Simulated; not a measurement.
# Pb8O8H4I4, a composed functional: a self-consistent calculation at fixed positions

Program: an electronic-structure code (development build), plane waves with its own PAW datasets. The cell is a slab in vacuum. It was generated, and needn't be a real material.

## Input

Lengths are in Å, energies in eV and positions fractional. Keys for the starting density, mixing and convergence are left out.

```yaml
crystal:
  lattice:
    - [4.137434, 0.0, 0.0]
    - [-0.301055, -10.011429, 0.0]
    - [0.0, 0.0, 28.24164867]
  atoms:
    - { symbol: Pb, position: [0.564423, 0.503527, 0.30097393] }
    - { symbol: Pb, position: [0.147065, 0.749991, 0.53379764] }
    - { symbol: Pb, position: [0.106005, 0.683749, 0.39392896] }
    - { symbol: Pb, position: [0.651034, 0.940309, 0.6277164] }
    - { symbol: Pb, position: [0.577294, 0.899549, 0.30949963] }
    - { symbol: Pb, position: [0.116668, 0.15556, 0.53901141] }
    - { symbol: Pb, position: [0.079962, 0.266438, 0.38887838] }
    - { symbol: Pb, position: [0.616564, 0.519311, 0.62150964] }
    - { symbol: O, position: [0.567074, 0.691582, 0.34942939] }
    - { symbol: O, position: [0.124663, 0.951315, 0.58195673] }
    - { symbol: O, position: [0.132596, 0.475663, 0.34801344] }
    - { symbol: O, position: [0.627361, 0.739573, 0.57746009] }
    - { symbol: O, position: [0.564642, 0.247023, 0.34746023] }
    - { symbol: O, position: [0.133609, 0.504024, 0.57396668] }
    - { symbol: O, position: [0.061117, 0.903429, 0.35444631] }
    - { symbol: O, position: [0.572032, 0.166985, 0.58811593] }
    - { symbol: H, position: [0.583672, 0.176739, 0.32255416] }
    - { symbol: H, position: [0.128167, 0.435836, 0.55638989] }
    - { symbol: H, position: [0.100551, 0.004047, 0.37310025] }
    - { symbol: H, position: [0.591929, 0.251731, 0.61046377] }
    - { symbol: I, position: [0.115587, 0.9685, 0.45972412] }
    - { symbol: I, position: [0.652248, 0.231918, 0.69843188] }
    - { symbol: I, position: [0.098936, 0.462155, 0.46623383] }
    - { symbol: I, position: [0.649237, 0.715151, 0.69902607] }
kpoints:
  mp_grid: { grid: [4, 2, 1], shift: [0.5, 0.0, 0.0] }
magnetization:
  spin_polarized: false
scf:
  occupations: { method: gaussian, width: 0.1872 }
  lower_state_search: "off"
hamiltonian:
  pseudopotentials: { kind: paw }
  xc: { exchange: { pbe: 0.88, b88: 0.12 }, correlation: pbe }
efield:
  axis: 3
  dipole_correction: true
basis:
  ecutwfc: 420
```

## Result

- Free energy: -129956.3095 eV per cell, -5414.8462 eV per atom (its zero depends on the PAW datasets)
- Energy extrapolated to zero smearing: -129956.2310 eV per cell
- Valence electrons: 232
- k-points at the start of the run: 4
- Spin: not polarised

Electrons near each atom are the smooth valence density's integral over a sphere (radii in Å: Pb 1.40, O 0.95, H 0.66, I 1.40). The spheres may overlap, only waves up to 11 Å⁻¹ are summed, and the values aren't ionic charges.

| Atom | Electrons |
|---|---|
| Pb 1 | 11.88 |
| Pb 2 | 11.89 |
| Pb 3 | 11.92 |
| Pb 4 | 11.85 |
| Pb 5 | 11.88 |
| Pb 6 | 11.91 |
| Pb 7 | 11.93 |
| Pb 8 | 11.86 |
| O 9 | 5.58 |
| O 10 | 5.55 |
| O 11 | 5.56 |
| O 12 | 5.54 |
| O 13 | 5.76 |
| O 14 | 5.92 |
| O 15 | 5.65 |
| O 16 | 5.70 |
| H 17 | 0.98 |
| H 18 | 1.46 |
| H 19 | 0.72 |
| H 20 | 0.85 |
| I 21 | 15.17 |
| I 22 | 15.01 |
| I 23 | 15.16 |
| I 24 | 15.10 |

Long-wave Fourier components of the smooth valence density, as its integral over the cell times exp(-iG·r), in electrons:

| h k l | d, Å | Re | Im |
|---|---|---|---|
| 0 0 1 | 28.242 | -159 | -1.79 |
| 0 0 2 | 14.121 | 17.7 | 2.41 |
| 0 1 0 | 10.011 | -4.44 | 17.3 |
| 0 1 1 | 9.436 | 2.27 | -2.02 |
| 0 1 -1 | 9.436 | -3.04 | -19.4 |
| 0 0 3 | 9.414 | 56.6 | 3.24 |
| 0 1 2 | 8.167 | 9.78 | -12.2 |
| 0 1 -2 | 8.167 | 6.71 | 8.95 |
| 0 0 4 | 7.060 | -30.7 | -15.9 |
| 0 1 3 | 6.858 | -17.6 | 13.7 |
| 0 1 -3 | 6.858 | -0.30 | 0.31 |
| 0 1 4 | 5.770 | 12.3 | -5.62 |
| 0 1 -4 | 5.770 | -6.43 | -0.15 |
| 0 0 5 | 5.648 | -15.1 | 23.8 |

This state isn't known to be the ground state.
